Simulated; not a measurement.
# F6PdNi, PBE: a self-consistent calculation at fixed positions

Program: an electronic-structure code (development build), plane waves with its own PAW datasets. The cell is disordered. It was generated, and needn't be a real material.

## Input

Lengths are in Å, energies in eV and positions fractional. Keys for the starting density, mixing and convergence are left out.

```yaml
crystal:
  lattice:
    - [4.542853, -0.049342, 1.015942]
    - [0.335235, 4.813143, -0.294628]
    - [0.490101, 0.13061, 4.659687]
  atoms:
    - { symbol: F, position: [0.817998, 0.261096, 0.396527] }
    - { symbol: F, position: [0.721415, 0.48046, 0.789447] }
    - { symbol: F, position: [0.315279, 0.991219, 0.255584] }
    - { symbol: F, position: [0.676714, 0.86373, 0.686607] }
    - { symbol: F, position: [0.979123, 0.107452, 0.739561] }
    - { symbol: F, position: [0.430765, 0.192385, 0.885308] }
    - { symbol: Pd, position: [0.293648, 0.521157, 0.510252] }
    - { symbol: Ni, position: [0.896989, 0.768105, 0.138025] }
kpoints:
  mp_grid: { grid: [4, 4, 4], shift: [0.0, 0.5, 0.5] }
magnetization:
  spin_polarized: false
scf:
  occupations: { method: fermi_dirac }
  lower_state_search: "off"
hamiltonian:
  pseudopotentials: { kind: paw }
  xc: pbe
basis:
  ecutwfc: 420
```

## Result

- Free energy: -17643.6178 eV per cell, -2205.4522 eV per atom (its zero depends on the PAW datasets)
- Energy extrapolated to zero smearing: -17643.2878 eV per cell
- Valence electrons: 78
- k-points at the start of the run: 32
- Spin: not polarised

Electrons near each atom are the smooth valence density's integral over a sphere (radii in Å: F 0.96, Pd 1.40, Ni 1.38). The spheres may overlap, only waves up to 11 Å⁻¹ are summed, and the values aren't ionic charges.

| Atom | Electrons |
|---|---|
| F 1 | 6.51 |
| F 2 | 6.47 |
| F 3 | 6.49 |
| F 4 | 6.47 |
| F 5 | 6.47 |
| F 6 | 6.44 |
| Pd 7 | 16.59 |
| Ni 8 | 16.58 |

Long-wave Fourier components of the smooth valence density, as its integral over the cell times exp(-iG·r), in electrons:

| h k l | d, Å | Re | Im |
|---|---|---|---|
| 0 1 0 | 4.825 | -1.88 | 5.62 |
| 0 0 1 | 4.439 | -6.20 | 1.16 |
| 1 0 0 | 4.406 | 5.17 | 5.24 |
| 1 0 1 | 3.793 | 1.47 | 2.50 |
| 1 1 0 | 3.346 | -2.14 | 12.4 |
| 0 1 -1 | 3.337 | 0.69 | 10.0 |
| 0 1 1 | 3.201 | 22.4 | 2.56 |
| 1 -1 0 | 3.168 | 10.1 | -2.97 |
| 1 1 1 | 2.999 | -7.89 | 3.63 |
| 1 -1 1 | 2.965 | -3.67 | -21.6 |
| 1 0 -1 | 2.721 | 8.24 | 17.7 |
| 1 1 -1 | 2.433 | -16.7 | -2.06 |
| 0 2 0 | 2.413 | -1.16 | -0.52 |
| 1 -1 -1 | 2.312 | 16.7 | -25.5 |

This state isn't known to be the ground state.
